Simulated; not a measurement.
# O6F2Be4B2, LDA: a self-consistent calculation at fixed positions

Program: an electronic-structure code (development build), plane waves with its own PAW datasets. The cell is a slab in vacuum. It was generated, and needn't be a real material.

## Input

Lengths are in Å, energies in eV and positions fractional. Keys for the starting density, mixing and convergence are left out.

```yaml
crystal:
  lattice:
    - [8.60061, 0.0, 0.0]
    - [1.124101, -4.169909, 0.0]
    - [0.0, 0.0, 15.391244]
  atoms:
    - { symbol: O, position: [0.290054, 0.279184, 0.176578] }
    - { symbol: O, position: [0.782171, 0.340408, 0.145501] }
    - { symbol: F, position: [0.008778, 0.082196, 0.037325] }
    - { symbol: F, position: [0.53354, 0.8032, 0.162892] }
    - { symbol: Be, position: [0.183332, 0.97018, 0.0202] }
    - { symbol: Be, position: [0.361939, 0.890149, 0.17497] }
    - { symbol: Be, position: [0.83136, 0.152492, 0.054513] }
    - { symbol: Be, position: [0.721576, 0.703567, 0.144015] }
    - { symbol: B, position: [0.27441, 0.447011, 0.096569] }
    - { symbol: B, position: [0.806742, 0.173064, 0.220857] }
    - { symbol: O, position: [0.768944, 0.844521, 0.052349] }
    - { symbol: O, position: [0.806076, 0.859192, 0.224243] }
    - { symbol: O, position: [0.255393, 0.307393, 0.025665] }
    - { symbol: O, position: [0.280304, 0.753469, 0.098422] }
kpoints:
  mp_grid: { grid: [2, 4, 1], shift: [0.5, 0.0, 0.0] }
magnetization:
  spin_polarized: false
scf:
  occupations: { method: fermi_dirac }
  lower_state_search: "off"
hamiltonian:
  pseudopotentials: { kind: paw }
  xc: lda
basis:
  ecutwfc: 420
```

## Result

- Free energy: -5579.1880 eV per cell, -398.5134 eV per atom (its zero depends on the PAW datasets)
- Energy extrapolated to zero smearing: -5579.1619 eV per cell
- Valence electrons: 64
- k-points at the start of the run: 4
- Spin: not polarised

Electrons near each atom are the smooth valence density's integral over a sphere (radii in Å: O 0.95, F 0.96, Be 1.31, B 1.15). The spheres may overlap, only waves up to 11 Å⁻¹ are summed, and the values aren't ionic charges.

| Atom | Electrons |
|---|---|
| O 1 | 5.82 |
| O 2 | 5.98 |
| F 3 | 6.83 |
| F 4 | 6.82 |
| Be 5 | 4.02 |
| Be 6 | 4.81 |
| Be 7 | 4.45 |
| Be 8 | 4.97 |
| B 9 | 5.82 |
| B 10 | 4.26 |
| O 11 | 5.68 |
| O 12 | 5.78 |
| O 13 | 5.93 |
| O 14 | 6.03 |

Long-wave Fourier components of the smooth valence density, as the integral over the cell of the density times exp(-iG·r), in electrons:

| h k l | d, Å | Re | Im |
|---|---|---|---|
| 0 0 1 | 15.391 | 42.6 | -38.3 |
| 1 0 0 | 8.304 | 1.76 | 0.89 |
| 0 0 2 | 7.696 | 4.55 | -39.6 |
| 1 0 1 | 7.308 | 8.16 | -0.96 |
| 1 0 -1 | 7.308 | -1.20 | -6.96 |
| 1 0 2 | 5.644 | 7.63 | -6.05 |
| 1 0 -2 | 5.644 | 8.54 | -12.4 |
| 0 0 3 | 5.130 | -10.4 | -15.6 |
| 1 0 3 | 4.365 | 4.96 | -6.73 |
| 1 0 -3 | 4.365 | 18.8 | -2.86 |
| 1 1 0 | 4.189 | -4.30 | -0.57 |
| 0 1 0 | 4.170 | 9.06 | 0.77 |
| 2 0 0 | 4.152 | -21.7 | 10.6 |
| 1 1 1 | 4.042 | -1.54 | 1.96 |

This state isn't known to be the ground state.
